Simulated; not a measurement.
# ON2, PBE: a self-consistent calculation at fixed positions

Program: an electronic-structure code (development build), plane waves with its own PAW datasets. The system is an isolated atom, molecule or cluster in a periodic box.

## Input

Lengths are in Å, energies in eV and positions fractional. Keys for the starting density, mixing and convergence are left out.

```yaml
crystal:
  lattice:
    - [9.102211, 0.0, 0.0]
    - [0.0, 10.095169, 0.0]
    - [0.0, 0.0, 8.764135]
  atoms:
    - { symbol: O, position: [0.551641526, 0.590699377, 0.559916422] }
    - { symbol: "N", position: [0.448358474, 0.526873516, 0.535441978] }
    - { symbol: "N", position: [0.462402531, 0.409300623, 0.440083578], spin: 2.0 }
kpoints:
  mp_grid: { grid: [1, 1, 1], shift: [0.0, 0.0, 0.0] }
magnetization:
  spin_polarized: true
scf:
  occupations: { method: fermi_dirac, width: 0.0945 }
hamiltonian:
  pseudopotentials: { kind: paw }
  xc: pbe
basis:
  ecutwfc: 420
```

## Result

- Free energy: -1328.8264 eV per cell, -442.9421 eV per atom (its zero depends on the PAW datasets)
- Energy extrapolated to zero smearing: -1328.8244 eV per cell
- Valence electrons: 16
- k-points at the start of the run: 1
- Spin: collinear
- Total spin moment of the cell: about 0.0 μB

Electrons near each atom are the smooth valence density's integral over a sphere (radii in Å: O 0.95, N 1.02). The spheres may overlap, only waves up to 11 Å⁻¹ are summed, and the values aren't ionic charges. The spin moments are the program's own, from other spheres that don't overlap.

| Atom | Electrons | Spin moment, μB |
|---|---|---|
| O 1 | 6.03 | -0.23 |
| N 2 | 5.78 | -0.14 |
| N 3 | 4.54 | 0.41 |

Long-wave Fourier components of the smooth valence density, as its integral over the cell times exp(-iG·r), in electrons:

| h k l | d, Å | Re | Im |
|---|---|---|---|
| 0 1 0 | 10.095 | -13.6 | 1.29 |
| 1 0 0 | 9.102 | -14.6 | -0.78 |
| 0 0 1 | 8.764 | -14.3 | 1.37 |
| 1 1 0 | 6.760 | 11.0 | -0.31 |
| 1 -1 0 | 6.760 | 13.7 | 1.96 |
| 0 1 1 | 6.618 | 9.98 | -2.46 |
| 0 1 -1 | 6.618 | 14.4 | 0.05 |
| 1 0 1 | 6.313 | 12.3 | -0.50 |
| 1 0 -1 | 6.313 | 13.8 | 1.94 |
| 1 1 1 | 5.353 | -7.32 | 1.33 |
| 1 1 -1 | 5.353 | -12.5 | -0.73 |
| 1 -1 1 | 5.353 | -13.7 | -0.62 |
| 1 -1 -1 | 5.353 | -10.8 | -3.03 |
| 0 2 0 | 5.048 | 7.82 | -2.28 |

This state isn't known to be the ground state.
